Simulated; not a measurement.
# Cs2Cl6Re, a composed functional: a self-consistent calculation at fixed positions

Program: an electronic-structure code (development build), plane waves with its own PAW datasets. The cell is a slab in vacuum. It was generated, and needn't be a real material.

## Input

Lengths are in Å, energies in eV and positions fractional. Keys for the starting density, mixing and convergence are left out.

```yaml
crystal:
  lattice:
    - [7.667973, 0.0, 0.0]
    - [3.887237, 6.320454, 0.0]
    - [0.0, 0.0, 21.66290088]
  atoms:
    - { symbol: Cs, position: [0.38448, 0.366251, 0.46471988] }
    - { symbol: Cs, position: [0.038395, 0.045172, 0.59971928] }
    - { symbol: Cl, position: [0.356944, 0.888958, 0.4530431] }
    - { symbol: Cl, position: [0.506925, 0.531727, 0.60762411] }
    - { symbol: Cl, position: [0.058663, 0.54635, 0.59639114] }
    - { symbol: Cl, position: [0.881136, 0.909344, 0.45220041] }
    - { symbol: Cl, position: [0.876712, 0.354655, 0.46412039] }
    - { symbol: Cl, position: [0.557137, 0.070808, 0.60384751] }
    - { symbol: Re, position: [0.040531, 0.051061, 0.39237589] }
kpoints:
  mp_grid: { grid: [3, 3, 1], shift: [0.5, 0.5, 0.0] }
magnetization:
  spin_polarized: false
scf:
  occupations: { method: fermi_dirac }
  lower_state_search: "off"
hamiltonian:
  pseudopotentials: { kind: paw }
  xc:
    exchange: { pbe: { weight: 1.0, kappa: 0.983, mu: 0.1693 } }
    correlation: pbe
efield:
  axis: 3
  dipole_correction: true
basis:
  ecutwfc: 420
```

## Result

- Free energy: -28462.1951 eV per cell, -3162.4661 eV per atom (its zero depends on the PAW datasets)
- Energy extrapolated to zero smearing: -28461.9133 eV per cell
- Valence electrons: 75
- k-points at the start of the run: 5
- Spin: not polarised

Electrons near each atom are the smooth valence density's integral over a sphere (radii in Å: Cs 1.40, Cl 1.28, Re 1.40). The spheres may overlap, only waves up to 11 Å⁻¹ are summed, and the values aren't ionic charges.

| Atom | Electrons |
|---|---|
| Cs 1 | 6.68 |
| Cs 2 | 6.68 |
| Cl 3 | 6.13 |
| Cl 4 | 6.00 |
| Cl 5 | 6.01 |
| Cl 6 | 6.16 |
| Cl 7 | 6.12 |
| Cl 8 | 5.99 |
| Re 9 | 13.26 |

Long-wave Fourier components of the smooth valence density, as its integral over the cell times exp(-iG·r), in electrons:

| h k l | d, Å | Re | Im |
|---|---|---|---|
| 0 0 1 | 21.663 | -63.7 | 1.03 |
| 0 0 2 | 10.832 | 35.6 | 0.51 |
| 0 0 3 | 7.221 | -3.74 | -5.44 |
| 1 1 0 | 6.580 | 15.9 | -3.12 |
| 1 0 0 | 6.532 | 12.8 | -5.44 |
| 0 1 0 | 6.321 | 13.7 | -8.12 |
| 1 1 1 | 6.296 | -18.8 | -3.39 |
| 1 1 -1 | 6.296 | -6.33 | 7.81 |
| 1 0 1 | 6.253 | -11.6 | -3.63 |
| 1 0 -1 | 6.253 | -8.79 | 12.5 |
| 0 1 1 | 6.067 | -12.3 | -1.70 |
| 0 1 -1 | 6.067 | -9.07 | 15.5 |
| 1 1 2 | 5.624 | 14.0 | 8.74 |
| 1 1 -2 | 5.624 | -5.03 | -8.88 |

This state isn't known to be the ground state.
